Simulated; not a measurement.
# Gd2Zn6Ge3, r2SCAN: a self-consistent calculation at fixed positions

Program: an electronic-structure code (development build), plane waves with its own PAW datasets. The cell is strained, with displaced atoms. It was generated, and needn't be a real material.

## Input

Lengths are in Å, energies in eV and positions fractional. Keys for the starting density, mixing and convergence are left out.

```yaml
crystal:
  lattice:
    - [3.898097, 6.591621, -0.037923]
    - [-3.811745, 6.541766, 0.064967]
    - [-0.054596, 0.008285, 4.053989]
  atoms:
    - { symbol: Gd, position: [0.380195, 0.333997, 0.99646] }
    - { symbol: Gd, position: [0.747104, 0.694236, 0.979613] }
    - { symbol: Zn, position: [0.718801, 0.295568, 0.469378] }
    - { symbol: Zn, position: [0.311956, 0.96671, 0.589655] }
    - { symbol: Zn, position: [0.038283, 0.69887, 0.493532] }
    - { symbol: Ge, position: [0.392683, 0.594878, 0.542153] }
    - { symbol: Ge, position: [0.631269, 0.001012, 0.479022] }
    - { symbol: Ge, position: [0.978768, 0.39015, 0.454019] }
    - { symbol: Zn, position: [0.191494, 0.828276, 0.028651] }
    - { symbol: Zn, position: [0.856703, 0.9486, 0.990582] }
    - { symbol: Zn, position: [0.036033, 0.155813, 0.00553] }
kpoints:
  mp_grid: { grid: [3, 3, 5], shift: [0.0, 0.0, 0.0] }
magnetization:
  spin_polarized: false
scf:
  occupations: { method: gaussian, width: 0.2305 }
  lower_state_search: standard
hamiltonian:
  pseudopotentials: { kind: paw }
  xc: r2scan
basis:
  ecutwfc: 500
```

## Result

- Free energy: -51541.4002 eV per cell, -4685.5818 eV per atom (its zero depends on the PAW datasets)
- Energy extrapolated to zero smearing: -51541.3066 eV per cell
- Valence electrons: 150
- k-points at the start of the run: 23
- Spin: not polarised

Electrons near each atom are the smooth valence density's integral over a sphere (radii in Å: Gd 1.40, Zn 1.40, Ge 1.40). The spheres may overlap, only waves up to 11 Å⁻¹ are summed, and the values aren't ionic charges.

| Atom | Electrons |
|---|---|
| Gd 1 | 15.89 |
| Gd 2 | 16.02 |
| Zn 3 | 11.34 |
| Zn 4 | 11.28 |
| Zn 5 | 11.44 |
| Ge 6 | 13.23 |
| Ge 7 | 13.19 |
| Ge 8 | 13.14 |
| Zn 9 | 11.73 |
| Zn 10 | 11.77 |
| Zn 11 | 11.59 |

Long-wave Fourier components of the smooth valence density, as its integral over the cell times exp(-iG·r), in electrons:

| h k l | d, Å | Re | Im |
|---|---|---|---|
| 1 0 0 | 6.686 | 8.16 | 2.00 |
| 0 1 0 | 6.609 | 4.97 | 6.40 |
| 1 1 0 | 6.566 | 3.95 | 8.59 |
| 0 0 1 | 4.053 | -5.35 | 1.65 |
| 1 -1 0 | 3.854 | 0.29 | 0.81 |
| 2 1 0 | 3.828 | -9.09 | -32.9 |
| 1 2 0 | 3.785 | -7.82 | -1.21 |
| 1 0 -1 | 3.499 | 3.96 | 5.07 |
| 0 1 1 | 3.494 | 5.73 | 6.12 |
| 1 1 1 | 3.456 | 1.63 | 4.56 |
| 1 1 -1 | 3.442 | -4.09 | 4.26 |
| 1 0 1 | 3.434 | 15.7 | -8.60 |
| 0 1 -1 | 3.417 | 17.6 | 0.26 |
| 2 0 0 | 3.343 | -6.64 | 11.1 |

This state isn't known to be the ground state.
